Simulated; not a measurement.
# K2Se4Nb2, PBE: a self-consistent calculation at fixed positions

Program: an electronic-structure code (development build), plane waves with its own PAW datasets. The cell is strained, with displaced atoms. It was generated, and needn't be a real material.

## Input

Lengths are in Å, energies in eV and positions fractional. Keys for the starting density, mixing and convergence are left out.

```yaml
crystal:
  lattice:
    - [3.502249, 0.002282, -0.046423]
    - [-1.749148, 3.095797, 0.044932]
    - [-0.227312, 0.12281, 17.099809]
  atoms:
    - { symbol: K, position: [0.002774, 0.004695, 0.002146] }
    - { symbol: K, position: [0.91435, 0.982962, 0.504663] }
    - { symbol: Se, position: [0.37309, 0.685781, 0.144456] }
    - { symbol: Se, position: [0.627075, 0.316869, 0.651441] }
    - { symbol: Se, position: [0.358834, 0.721086, 0.352327] }
    - { symbol: Se, position: [0.661963, 0.369974, 0.837487] }
    - { symbol: Nb, position: [0.971946, 0.935484, 0.249756] }
    - { symbol: Nb, position: [0.05879, 0.011017, 0.758196] }
kpoints:
  mp_grid: { grid: [6, 6, 1], shift: [0.5, 0.0, 0.0] }
magnetization:
  spin_polarized: false
scf:
  occupations: { method: fermi_dirac }
hamiltonian:
  pseudopotentials: { kind: paw }
  xc: pbe
basis:
  ecutwfc: 420
```

## Result

- Free energy: -34062.1137 eV per cell, -4257.7642 eV per atom (its zero depends on the PAW datasets)
- Energy extrapolated to zero smearing: -34062.1002 eV per cell
- Valence electrons: 108
- k-points at the start of the run: 18
- Spin: not polarised

Electrons near each atom are the smooth valence density's integral over a sphere (radii in Å: K 1.40, Se 1.40, Nb 1.40). The spheres may overlap, only waves up to 11 Å⁻¹ are summed, and the values aren't ionic charges.

| Atom | Electrons |
|---|---|
| K 1 | 7.89 |
| K 2 | 7.90 |
| Se 3 | 15.14 |
| Se 4 | 15.13 |
| Se 5 | 15.16 |
| Se 6 | 15.49 |
| Nb 7 | 11.23 |
| Nb 8 | 11.56 |

Long-wave Fourier components of the smooth valence density, as its integral over the cell times exp(-iG·r), in electrons:

| h k l | d, Å | Re | Im |
|---|---|---|---|
| 0 0 1 | 17.094 | 0.01 | 1.36 |
| 0 0 2 | 8.547 | -27.2 | -0.53 |
| 0 0 3 | 5.698 | -1.84 | -5.19 |
| 0 0 4 | 4.274 | -9.92 | -6.35 |
| 0 0 5 | 3.419 | 4.89 | 0.89 |
| 0 1 0 | 3.097 | 5.26 | 5.53 |
| 0 1 1 | 3.055 | 32.5 | -3.80 |
| 1 0 0 | 3.050 | -5.49 | 2.12 |
| 1 -1 0 | 3.046 | 4.72 | -3.72 |
| 0 1 -1 | 3.039 | -37.2 | 5.07 |
| 1 -1 -1 | 3.014 | -29.0 | -3.86 |
| 1 0 -1 | 3.011 | 25.6 | -2.41 |
| 1 0 1 | 2.994 | -21.6 | -2.03 |
| 1 -1 1 | 2.983 | 35.4 | 2.68 |

This state isn't known to be the ground state.
